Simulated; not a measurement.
# Tl2Co4, r2SCAN: a self-consistent calculation at fixed positions

Program: an electronic-structure code (development build), plane waves with its own PAW datasets. The cell is a known structure type with other elements put in, then strained and with its atoms displaced. It was generated, and needn't be a real material.

## Input

Lengths are in Å, energies in eV and positions fractional. Keys for the starting density, mixing and convergence are left out.

```yaml
crystal:
  lattice:
    - [-0.051385, 3.592714, 3.585303]
    - [3.524659, -0.012479, 3.546397]
    - [3.564084, 3.593234, -0.051905]
  atoms:
    - { symbol: Tl, position: [0.957452, 0.060386, 0.950746] }
    - { symbol: Tl, position: [0.199153, 0.238634, 0.336607] }
    - { symbol: Co, position: [0.634414, 0.650835, 0.657681] }
    - { symbol: Co, position: [0.032891, 0.69192, 0.607849] }
    - { symbol: Co, position: [0.621297, 0.615807, 0.175776] }
    - { symbol: Co, position: [0.594884, 0.190378, 0.643086] }
kpoints:
  mp_grid: { grid: [4, 5, 4], shift: [0.5, 0.5, 0.5] }
magnetization:
  spin_polarized: false
scf:
  occupations: { method: fermi_dirac }
  lower_state_search: "off"
hamiltonian:
  pseudopotentials: { kind: paw }
  xc: r2scan
basis:
  ecutwfc: 500
```

## Result

- Free energy: -43436.6469 eV per cell, -7239.4411 eV per atom (its zero depends on the PAW datasets)
- Energy extrapolated to zero smearing: -43436.4257 eV per cell
- Valence electrons: 94
- k-points at the start of the run: 40
- Spin: not polarised

Electrons near each atom are the smooth valence density's integral over a sphere (radii in Å: Tl 1.40, Co 1.39). The spheres may overlap, only waves up to 11 Å⁻¹ are summed, and the values aren't ionic charges.

| Atom | Electrons |
|---|---|
| Tl 1 | 11.49 |
| Tl 2 | 11.47 |
| Co 3 | 17.03 |
| Co 4 | 16.98 |
| Co 5 | 16.60 |
| Co 6 | 16.75 |

Long-wave Fourier components of the smooth valence density, as its integral over the cell times exp(-iG·r), in electrons:

| h k l | d, Å | Re | Im |
|---|---|---|---|
| 0 0 1 | 4.177 | -17.6 | 14.5 |
| 1 0 0 | 4.176 | -6.15 | 19.7 |
| 0 1 0 | 4.116 | -9.92 | 8.88 |
| 1 1 1 | 4.097 | -8.64 | -10.4 |
| 1 0 1 | 3.599 | -8.39 | 3.09 |
| 1 1 0 | 3.591 | -0.48 | -4.15 |
| 0 1 1 | 3.569 | 2.12 | 2.43 |
| 1 0 -1 | 2.564 | 10.8 | 0.02 |
| 0 1 -1 | 2.547 | 8.72 | -6.46 |
| 1 -1 0 | 2.539 | 17.2 | -10.6 |
| 2 1 1 | 2.537 | 15.4 | -3.89 |
| 1 1 2 | 2.530 | 11.3 | 11.2 |
| 1 2 1 | 2.500 | 15.5 | 8.82 |
| 1 1 -1 | 2.181 | 24.1 | -15.8 |

This state isn't known to be the ground state.
